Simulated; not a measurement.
# Rb3CsP6, r2SCAN: a self-consistent calculation at fixed positions

Program: an electronic-structure code (development build), plane waves with its own PAW datasets. The cell is a crystal's, with a point defect. It was generated, and needn't be a real material.

## Input

Lengths are in Å, energies in eV and positions fractional. Keys for the starting density, mixing and convergence are left out.

```yaml
crystal:
  lattice:
    - [-5.014001, -0.01659, 4.482273]
    - [4.974316, -0.147509, 4.439808]
    - [-0.119169, 7.173801, 4.327821]
  atoms:
    - { symbol: Rb, position: [0.70174, 0.283264, 0.998953] }
    - { symbol: Cs, position: [0.283244, 0.72807, 0.994398] }
    - { symbol: Rb, position: [0.757063, 0.259429, 0.494891] }
    - { symbol: Rb, position: [0.261914, 0.74329, 0.498881] }
    - { symbol: P, position: [0.130635, 0.134166, 0.145986] }
    - { symbol: P, position: [0.282103, 0.277039, 0.855505] }
    - { symbol: P, position: [0.878353, 0.865429, 0.854023] }
    - { symbol: P, position: [0.707578, 0.718954, 0.149534] }
    - { symbol: P, position: [0.857512, 0.847304, 0.284944] }
    - { symbol: P, position: [0.151153, 0.160259, 0.701219] }
kpoints:
  mp_grid: { grid: [3, 3, 3], shift: [0.0, 0.5, 0.0] }
magnetization:
  spin_polarized: false
scf:
  occupations: { method: gaussian, width: 0.0423 }
  lower_state_search: "off"
hamiltonian:
  pseudopotentials: { kind: paw }
  xc: r2scan
total_charge: 1
basis:
  ecutwfc: 500
```

## Result

- Free energy: -20085.1338 eV per cell, -2008.5134 eV per atom (its zero depends on the PAW datasets)
- Energy extrapolated to zero smearing: -20085.1282 eV per cell
- Valence electrons: 65
- k-points at the start of the run: 14
- Spin: not polarised

Electrons near each atom are the smooth valence density's integral over a sphere (radii in Å: Rb 1.40, Cs 1.40, P 1.39). The spheres may overlap, only waves up to 11 Å⁻¹ are summed, and the values aren't ionic charges.

| Atom | Electrons |
|---|---|
| Rb 1 | 7.45 |
| Cs 2 | 6.70 |
| Rb 3 | 7.44 |
| Rb 4 | 7.44 |
| P 5 | 4.71 |
| P 6 | 4.80 |
| P 7 | 4.64 |
| P 8 | 4.77 |
| P 9 | 4.76 |
| P 10 | 4.70 |

Long-wave Fourier components of the smooth valence density, as its integral over the cell times exp(-iG·r), in electrons:

| h k l | d, Å | Re | Im |
|---|---|---|---|
| 0 0 1 | 7.250 | 7.72 | -0.14 |
| 0 1 0 | 6.128 | 5.09 | -0.47 |
| 1 0 0 | 6.091 | 4.76 | -0.01 |
| 1 0 1 | 6.047 | 5.76 | 0.41 |
| 0 1 1 | 5.922 | 6.84 | -0.39 |
| 1 -1 0 | 4.993 | -3.00 | -0.62 |
| 1 1 1 | 4.459 | -5.42 | 0.94 |
| 1 -1 1 | 4.165 | 7.35 | -1.86 |
| 1 -1 -1 | 4.061 | 6.99 | -1.69 |
| 0 1 -1 | 3.991 | -5.70 | -0.60 |
| 1 0 -1 | 3.934 | -7.37 | 0.75 |
| 1 0 2 | 3.899 | -7.14 | 0.54 |
| 1 1 0 | 3.862 | 13.3 | -0.63 |
| 0 1 2 | 3.822 | -6.51 | -1.37 |

This state isn't known to be the ground state.
